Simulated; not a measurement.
# Y2Ge2K2S8, PBE: a self-consistent calculation at fixed positions

Program: an electronic-structure code (development build), plane waves with its own PAW datasets. The cell is disordered. It was generated, and needn't be a real material.

## Input

Lengths are in Å, energies in eV and positions fractional. Keys for the starting density, mixing and convergence are left out.

```yaml
crystal:
  lattice:
    - [8.197176, 0.134855, 1.576205]
    - [-0.30499, 7.678442, -1.127362]
    - [0.876723, -1.239949, 6.602151]
  atoms:
    - { symbol: "Y", position: [0.328288, 0.226543, 0.280475] }
    - { symbol: "Y", position: [0.764925, 0.161321, 0.880378] }
    - { symbol: Ge, position: [0.513487, 0.524026, 0.030891] }
    - { symbol: Ge, position: [0.829299, 0.476443, 0.636714] }
    - { symbol: K, position: [0.139518, 0.456137, 0.932985] }
    - { symbol: K, position: [0.472851, 0.780582, 0.722859] }
    - { symbol: S, position: [0.972648, 0.132033, 0.192384] }
    - { symbol: S, position: [0.121765, 0.6094, 0.449415] }
    - { symbol: S, position: [0.519543, 0.283809, 0.635403] }
    - { symbol: S, position: [0.065604, 0.844489, 0.842346] }
    - { symbol: S, position: [0.01778, 0.851572, 0.315938] }
    - { symbol: S, position: [0.716295, 0.992009, 0.40841] }
    - { symbol: S, position: [0.788111, 0.722238, 0.040625] }
    - { symbol: S, position: [0.34261, 0.834664, 0.330118] }
kpoints:
  mp_grid: { grid: [3, 3, 3], shift: [0.5, 0.5, 0.0] }
magnetization:
  spin_polarized: false
scf:
  occupations: { method: fermi_dirac }
  lower_state_search: "off"
hamiltonian:
  pseudopotentials: { kind: paw }
  xc: pbe
basis:
  ecutwfc: 420
```

## Result

- Free energy: -26578.8938 eV per cell, -1898.4924 eV per atom (its zero depends on the PAW datasets)
- Energy extrapolated to zero smearing: -26578.7289 eV per cell
- Valence electrons: 116
- k-points at the start of the run: 14
- Spin: not polarised

Electrons near each atom are the smooth valence density's integral over a sphere (radii in Å: Y 1.40, Ge 1.40, K 1.40, S 1.32). The spheres may overlap, only waves up to 11 Å⁻¹ are summed, and the values aren't ionic charges.

| Atom | Electrons |
|---|---|
| Y 1 | 8.60 |
| Y 2 | 8.61 |
| Ge 3 | 12.61 |
| Ge 4 | 12.52 |
| K 5 | 7.84 |
| K 6 | 7.83 |
| S 7 | 5.09 |
| S 8 | 5.10 |
| S 9 | 5.12 |
| S 10 | 5.03 |
| S 11 | 5.00 |
| S 12 | 5.08 |
| S 13 | 5.07 |
| S 14 | 5.07 |

Long-wave Fourier components of the smooth valence density, as the integral over the cell of the density times exp(-iG·r), in electrons:

| h k l | d, Å | Re | Im |
|---|---|---|---|
| 1 0 0 | 7.929 | -1.97 | 7.23 |
| 0 1 0 | 7.327 | -14.0 | 1.46 |
| 0 0 1 | 6.087 | 7.11 | 3.83 |
| 1 0 1 | 5.766 | -20.8 | 0.17 |
| 0 1 -1 | 5.690 | -6.66 | 12.4 |
| 1 1 0 | 5.540 | 9.30 | 1.81 |
| 1 -1 1 | 5.276 | 19.8 | -7.01 |
| 1 -1 0 | 5.236 | -0.39 | -1.77 |
| 1 0 -1 | 4.237 | 10.3 | 0.73 |
| 1 1 -1 | 4.165 | 3.42 | 0.34 |
| 0 1 1 | 4.071 | -8.71 | -13.2 |
| 1 1 1 | 4.033 | 20.2 | 4.48 |
| 2 0 0 | 3.965 | 4.77 | 6.81 |
| 2 0 1 | 3.923 | 9.88 | -9.42 |

This state isn't known to be the ground state.
